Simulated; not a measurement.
# Si4Zn4Ba2, a composed functional: a self-consistent calculation at fixed positions

Program: an electronic-structure code (development build), plane waves with its own PAW datasets. The cell is a known structure type with other elements put in, at an estimated volume. It was generated, and needn't be a real material.

## Input

Lengths are in Å, energies in eV and positions fractional. Keys for the starting density, mixing and convergence are left out.

```yaml
crystal:
  lattice:
    - [4.342356, 0.0, 0.0]
    - [0.0, 4.342356, 0.0]
    - [0.0, 0.0, 10.490169]
  atoms:
    - { symbol: Si, position: [0.0, 0.5, 0.866] }
    - { symbol: Si, position: [0.5, 0.0, 0.134] }
    - { symbol: Zn, position: [0.0, 0.5, 0.614] }
    - { symbol: Zn, position: [0.5, 0.0, 0.386] }
    - { symbol: Ba, position: [0.0, 0.5, 0.248] }
    - { symbol: Ba, position: [0.5, 0.0, 0.752] }
    - { symbol: Si, position: [0.0, 0.0, 0.5] }
    - { symbol: Si, position: [0.5, 0.5, 0.5] }
    - { symbol: Zn, position: [0.0, 0.0, 0.0] }
    - { symbol: Zn, position: [0.5, 0.5, 0.0] }
kpoints:
  mp_grid: { grid: [3, 3, 1], shift: [0, 0, 0] }
magnetization:
  spin_polarized: false
scf:
  occupations: { method: cold, width: 0.0974 }
hamiltonian:
  pseudopotentials: { kind: paw }
  xc: { exchange: pbesol, correlation: pbesol, exx: { coeff: 0.234 } }
basis:
  ecutwfc: 420
```

## Result

The hybrid ran on the mesh above. Its free energy and density were then corrected to a 4×4×2 mesh, by adding the change that a PBEsol run showed between the two meshes.

- Free energy: -27449.0838 eV per cell, -2744.9084 eV per atom (its zero depends on the PAW datasets)
- Valence electrons: 84
- k-points at the start of the run: 3
- Spin: not polarised

Electrons near each atom are the smooth valence density's integral over a sphere (radii in Å: Si 1.40, Zn 1.40, Ba 1.40). The spheres may overlap, only waves up to 11 Å⁻¹ are summed, and the values aren't ionic charges.

| Atom | Electrons |
|---|---|
| Si 1 | 3.32 |
| Si 2 | 3.32 |
| Zn 3 | 11.54 |
| Zn 4 | 11.54 |
| Ba 5 | 7.44 |
| Ba 6 | 7.44 |
| Si 7 | 3.32 |
| Si 8 | 3.32 |
| Zn 9 | 11.32 |
| Zn 10 | 11.32 |

Long-wave Fourier components of the smooth valence density, as the integral over the cell of the density times exp(-iG·r), in electrons:

| h k l | d, Å | Re | Im |
|---|---|---|---|
| 0 0 1 | 10.490 | 3.52 | 0.00 |
| 0 0 2 | 5.245 | 15.0 | 0.00 |
| 0 1 1 | 4.012 | 0.00 | -5.22 |
| 0 1 -1 | 4.012 | 0.00 | 5.22 |
| 1 0 1 | 4.012 | 0.00 | 5.22 |
| 1 0 -1 | 4.012 | 0.00 | -5.22 |
| 0 0 3 | 3.497 | 22.3 | 0.00 |
| 0 1 2 | 3.345 | 0.00 | 15.1 |
| 0 1 -2 | 3.345 | 0.00 | -15.1 |
| 1 0 2 | 3.345 | 0.00 | -15.1 |
| 1 0 -2 | 3.345 | 0.00 | 15.1 |
| 1 1 0 | 3.071 | -6.96 | 0.00 |
| 1 -1 0 | 3.071 | -6.96 | 0.00 |
| 1 1 1 | 2.947 | 25.9 | 0.00 |

This state isn't known to be the ground state.
